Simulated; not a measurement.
# B6K2H6, r2SCAN: a self-consistent calculation at fixed positions

Program: an electronic-structure code (development build), plane waves with its own PAW datasets. The cell is a slab in vacuum. It was generated, and needn't be a real material.

## Input

Lengths are in Å, energies in eV and positions fractional. Keys for the starting density, mixing and convergence are left out.

```yaml
crystal:
  lattice:
    - [6.157489, 0.0, 0.0]
    - [2.886099, 5.435135, 0.0]
    - [0.0, 0.0, 19.62738972]
  atoms:
    - { symbol: B, position: [0.348616, 0.084387, 0.53427354] }
    - { symbol: B, position: [0.252957, 0.266311, 0.46489669] }
    - { symbol: B, position: [0.985274, 0.264755, 0.46408424] }
    - { symbol: B, position: [0.067349, 0.083134, 0.53618773] }
    - { symbol: B, position: [0.067697, 0.361933, 0.53514489] }
    - { symbol: B, position: [0.257217, 0.984826, 0.46740939] }
    - { symbol: K, position: [0.489172, 0.518033, 0.56395736] }
    - { symbol: K, position: [0.826884, 0.834848, 0.43604784] }
    - { symbol: H, position: [0.503671, 0.004914, 0.56693172] }
    - { symbol: H, position: [0.322952, 0.349501, 0.43487507] }
    - { symbol: H, position: [0.819997, 0.342749, 0.43306829] }
    - { symbol: H, position: [0.988227, 0.004617, 0.56609761] }
    - { symbol: H, position: [0.984453, 0.519627, 0.56619549] }
    - { symbol: H, position: [0.339383, 0.823141, 0.43441428] }
kpoints:
  mp_grid: { grid: [4, 4, 1], shift: [0.5, 0.5, 0.0] }
magnetization:
  spin_polarized: false
scf:
  occupations: { method: fermi_dirac }
  lower_state_search: "off"
hamiltonian:
  pseudopotentials: { kind: paw }
  xc: r2scan
efield:
  axis: 3
  dipole_correction: true
basis:
  ecutwfc: 500
```

## Result

- Free energy: -4121.9703 eV per cell, -294.4265 eV per atom (its zero depends on the PAW datasets)
- Energy extrapolated to zero smearing: -4121.9703 eV per cell
- Valence electrons: 42
- k-points at the start of the run: 8
- Spin: not polarised

Electrons near each atom are the smooth valence density's integral over a sphere (radii in Å: B 1.15, K 1.40, H 0.66). The spheres may overlap, only waves up to 11 Å⁻¹ are summed, and the values aren't ionic charges.

| Atom | Electrons |
|---|---|
| B 1 | 3.85 |
| B 2 | 3.99 |
| B 3 | 3.84 |
| B 4 | 3.87 |
| B 5 | 3.82 |
| B 6 | 3.82 |
| K 7 | 7.80 |
| K 8 | 7.80 |
| H 9 | 0.90 |
| H 10 | 0.96 |
| H 11 | 0.88 |
| H 12 | 0.95 |
| H 13 | 0.91 |
| H 14 | 0.87 |

Long-wave Fourier components of the smooth valence density, as its integral over the cell times exp(-iG·r), in electrons:

| h k l | d, Å | Re | Im |
|---|---|---|---|
| 0 0 1 | 19.627 | -39.1 | 0.05 |
| 0 0 2 | 9.814 | 31.0 | -0.08 |
| 0 0 3 | 6.543 | -19.8 | 0.09 |
| 1 0 0 | 5.438 | 1.97 | -3.50 |
| 0 1 0 | 5.435 | 1.47 | -2.74 |
| 1 1 0 | 5.276 | -2.32 | -3.50 |
| 1 0 1 | 5.241 | 0.08 | 0.37 |
| 1 0 -1 | 5.241 | -4.13 | 6.83 |
| 0 1 1 | 5.238 | 0.08 | -0.34 |
| 0 1 -1 | 5.238 | -3.20 | 6.13 |
| 1 1 1 | 5.095 | 4.32 | 6.95 |
| 1 1 -1 | 5.095 | 0.40 | 0.20 |
| 0 0 4 | 4.907 | 7.90 | -0.07 |
| 1 0 2 | 4.757 | -1.56 | 1.89 |

This state isn't known to be the ground state.
